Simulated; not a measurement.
# TeNi3O6, PBE +U: a self-consistent calculation at fixed positions

Program: an electronic-structure code (development build), plane waves with its own PAW datasets. The cell matches entry 1538359 of the Crystallography Open Database, at 0.960 times its volume per atom.

## Input

Lengths are in Å, energies in eV and positions fractional. Keys for the starting density, mixing and convergence are left out.

```yaml
crystal:
  lattice:
    - [2.51725802, 1.45334037, 4.52346777]
    - [-2.51725802, 1.45334037, 4.52346777]
    - [0.0, -2.90668074, 4.52346777]
  atoms:
    - { symbol: Te, position: [0.148, 0.148, 0.148] }
    - { symbol: Ni, position: [0.648, 0.648, 0.648] }
    - { symbol: Ni, position: [0.352, 0.352, 0.352] }
    - { symbol: O, position: [0.444, 0.056, 0.75] }
    - { symbol: O, position: [0.75, 0.444, 0.056] }
    - { symbol: O, position: [0.056, 0.75, 0.444] }
    - { symbol: Ni, position: [0.852, 0.852, 0.852] }
    - { symbol: O, position: [0.556, 0.944, 0.25] }
    - { symbol: O, position: [0.25, 0.556, 0.944] }
    - { symbol: O, position: [0.944, 0.25, 0.556] }
kpoints:
  mp_grid: { grid: [4, 4, 4], shift: [0.0, 0.0, 0.0] }
magnetization:
  spin_polarized: true
scf:
  occupations: { method: tetrahedron }
hamiltonian:
  pseudopotentials: { kind: paw }
  xc: pbe
  hubbard:
    projectors: all-electron-ortho-atomic
    sites: [{ species: Ni, l: d, u_eff: 5.14 }]
basis:
  ecutwfc: 420
```

## Result

- Free energy: -27892.9741 eV per cell, -2789.2974 eV per atom (its zero depends on the PAW datasets)
- Valence electrons: 106
- k-points at the start of the run: 14
- Spin: collinear
- Total spin moment of the cell: about 2.0 μB

Electrons near each atom are the smooth valence density's integral over a sphere (radii in Å: Te 1.40, Ni 1.38, O 0.95). The spheres may overlap, only waves up to 11 Å⁻¹ are summed, and the values aren't ionic charges. The spin moments are the program's own, from other spheres that don't overlap.

| Atom | Electrons | Spin moment, μB |
|---|---|---|
| Te 1 | 14.74 | 0.01 |
| Ni 2 | 17.93 | 1.64 |
| Ni 3 | 18.05 | 1.62 |
| O 4 | 5.77 | 0.02 |
| O 5 | 5.77 | 0.02 |
| O 6 | 5.77 | 0.02 |
| Ni 7 | 18.06 | -1.61 |
| O 8 | 5.74 | 0.06 |
| O 9 | 5.74 | 0.06 |
| O 10 | 5.74 | 0.06 |

Long-wave Fourier components of the smooth valence density, as its integral over the cell times exp(-iG·r), in electrons:

| h k l | d, Å | Re | Im |
|---|---|---|---|
| 1 1 1 | 4.524 | 3.33 | 1.39 |
| 0 0 1 | 4.151 | -2.27 | 3.01 |
| 0 1 0 | 4.151 | -2.27 | 3.01 |
| 1 0 0 | 4.151 | -2.27 | 3.01 |
| 0 1 1 | 3.668 | -18.5 | 3.89 |
| 1 0 1 | 3.668 | -18.5 | 3.89 |
| 1 1 0 | 3.668 | -18.5 | 3.89 |
| 1 1 2 | 2.678 | -36.3 | -2.46 |
| 1 2 1 | 2.678 | -36.3 | -2.46 |
| 2 1 1 | 2.678 | -36.3 | -2.46 |
| 0 1 -1 | 2.517 | 33.3 | -0.06 |
| 1 0 -1 | 2.517 | 33.3 | 0.06 |
| 1 -1 0 | 2.517 | 33.3 | -0.06 |
| 1 2 2 | 2.304 | 0.26 | -4.47 |

This state isn't known to be the ground state.
